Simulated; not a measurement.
# IrMn3N, PBE: a self-consistent calculation at fixed positions

Program: an electronic-structure code (development build), plane waves with its own PAW datasets. The cell matches entry 1009040 of the Crystallography Open Database, at 0.980 times its volume per atom.

## Input

Lengths are in Å, energies in eV and positions fractional. Keys for the starting density, mixing and convergence are left out.

```yaml
crystal:
  lattice:
    - [3.886085, 0.0, 0.0]
    - [0.0, 3.886085, 0.0]
    - [0.0, 0.0, 3.886085]
  atoms:
    - { symbol: Ir, position: [0.0, 0.0, 0.0] }
    - { symbol: Mn, position: [0.0, 0.5, 0.5] }
    - { symbol: Mn, position: [0.5, 0.0, 0.5] }
    - { symbol: Mn, position: [0.5, 0.5, 0.0] }
    - { symbol: "N", position: [0.5, 0.5, 0.5] }
kpoints:
  mp_grid: { grid: [5, 5, 5], shift: [0.5, 0.5, 0.5] }
magnetization:
  spin_polarized: false
scf:
  occupations: { method: fermi_dirac }
  lower_state_search: "off"
hamiltonian:
  pseudopotentials: { kind: paw }
  xc: pbe
basis:
  ecutwfc: 420
```

## Result

- Free energy: -24016.2301 eV per cell, -4803.2460 eV per atom (its zero depends on the PAW datasets)
- Energy extrapolated to zero smearing: -24016.1062 eV per cell
- Valence electrons: 67
- k-points at the start of the run: 10
- Spin: not polarised

Electrons near each atom are the smooth valence density's integral over a sphere (radii in Å: Ir 1.40, Mn 1.40, N 1.02). The spheres may overlap, only waves up to 11 Å⁻¹ are summed, and the values aren't ionic charges.

| Atom | Electrons |
|---|---|
| Ir 1 | 15.88 |
| Mn 2 | 15.07 |
| Mn 3 | 15.07 |
| Mn 4 | 15.07 |
| N 5 | 5.18 |

Long-wave Fourier components of the smooth valence density, as its integral over the cell times exp(-iG·r), in electrons:

| h k l | d, Å | Re | Im |
|---|---|---|---|
| 0 0 1 | 3.886 | -3.51 | 0.00 |
| 0 1 0 | 3.886 | -3.51 | 0.00 |
| 1 0 0 | 3.886 | -3.51 | 0.00 |
| 0 1 1 | 2.748 | 2.26 | 0.00 |
| 0 1 -1 | 2.748 | 2.26 | 0.00 |
| 1 0 1 | 2.748 | 2.26 | 0.00 |
| 1 0 -1 | 2.748 | 2.26 | 0.00 |
| 1 1 0 | 2.748 | 2.26 | 0.00 |
| 1 -1 0 | 2.748 | 2.26 | 0.00 |
| 1 1 1 | 2.244 | 29.3 | 0.00 |
| 1 1 -1 | 2.244 | 29.3 | 0.00 |
| 1 -1 1 | 2.244 | 29.3 | 0.00 |
| 1 -1 -1 | 2.244 | 29.3 | 0.00 |
| 0 0 2 | 1.943 | 29.0 | 0.00 |

This state isn't known to be the ground state.
